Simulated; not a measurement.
# Ca2Sn2B2O10, r2SCAN: a self-consistent calculation at fixed positions

Program: an electronic-structure code (development build), plane waves with its own PAW datasets. The cell is a known structure type with other elements put in, at an estimated volume. It was generated, and needn't be a real material.

## Input

Lengths are in Å, energies in eV and positions fractional. Keys for the starting density, mixing and convergence are left out.

```yaml
crystal:
  lattice:
    - [-6.880712, 0.0, 0.0]
    - [-1.270941, -4.269149, 2.9426]
    - [-1.270941, 4.269149, 2.9426]
  atoms:
    - { symbol: Ca, position: [0.75, 0.83684, 0.16316] }
    - { symbol: Ca, position: [0.25, 0.16316, 0.83684] }
    - { symbol: Sn, position: [0.5, 0.5, 0.5] }
    - { symbol: Sn, position: [0.0, 0.5, 0.5] }
    - { symbol: B, position: [0.25, 0.81829, 0.18171] }
    - { symbol: B, position: [0.75, 0.18171, 0.81829] }
    - { symbol: O, position: [0.25, 0.4139, 0.5861] }
    - { symbol: O, position: [0.75, 0.5861, 0.4139] }
    - { symbol: O, position: [0.0876, 0.107, 0.2434] }
    - { symbol: O, position: [0.4124, 0.7566, 0.893] }
    - { symbol: O, position: [0.9124, 0.893, 0.7566] }
    - { symbol: O, position: [0.5876, 0.2434, 0.107] }
    - { symbol: O, position: [0.6288, 0.17928, 0.60332] }
    - { symbol: O, position: [0.8712, 0.39668, 0.82072] }
    - { symbol: O, position: [0.3712, 0.82072, 0.39668] }
    - { symbol: O, position: [0.1288, 0.60332, 0.17928] }
kpoints:
  mp_grid: { grid: [3, 4, 4], shift: [0.0, 0.0, 0.0] }
magnetization:
  spin_polarized: false
scf:
  occupations: { method: tetrahedron }
  lower_state_search: "off"
hamiltonian:
  pseudopotentials: { kind: paw }
  xc: r2scan
basis:
  ecutwfc: 500
```

## Result

- Free energy: -21726.4351 eV per cell, -1357.9022 eV per atom (its zero depends on the PAW datasets)
- Valence electrons: 114
- k-points at the start of the run: 17
- Spin: not polarised

Electrons near each atom are the smooth valence density's integral over a sphere (radii in Å: Ca 1.40, Sn 1.40, B 1.15, O 0.95). The spheres may overlap, only waves up to 11 Å⁻¹ are summed, and the values aren't ionic charges.

| Atom | Electrons |
|---|---|
| Ca 1 | 8.67 |
| Ca 2 | 8.67 |
| Sn 3 | 13.40 |
| Sn 4 | 13.40 |
| B 5 | 3.92 |
| B 6 | 3.92 |
| O 7 | 5.95 |
| O 8 | 5.95 |
| O 9 | 5.78 |
| O 10 | 5.78 |
| O 11 | 5.78 |
| O 12 | 5.78 |
| O 13 | 5.81 |
| O 14 | 5.81 |
| O 15 | 5.81 |
| O 16 | 5.81 |

Long-wave Fourier components of the smooth valence density, as its integral over the cell times exp(-iG·r), in electrons:

| h k l | d, Å | Re | Im |
|---|---|---|---|
| 0 0 1 | 4.846 | -16.4 | 0.00 |
| 0 1 0 | 4.846 | -16.4 | 0.00 |
| 1 0 1 | 4.646 | 3.37 | 0.00 |
| 1 1 0 | 4.646 | -3.37 | 0.00 |
| 0 1 -1 | 4.269 | 11.4 | 0.00 |
| 1 1 -1 | 3.537 | 0.79 | 0.00 |
| 1 -1 1 | 3.537 | -0.79 | 0.00 |
| 1 0 -1 | 3.352 | 1.34 | 0.00 |
| 1 -1 0 | 3.352 | -1.34 | 0.00 |
| 2 0 1 | 3.159 | -28.4 | 0.00 |
| 2 1 0 | 3.159 | -28.4 | 0.00 |
| 2 0 0 | 3.158 | 0.68 | 0.00 |
| 0 1 1 | 2.943 | 31.1 | 0.00 |
| 2 1 1 | 2.769 | -6.40 | 0.00 |

This state isn't known to be the ground state.
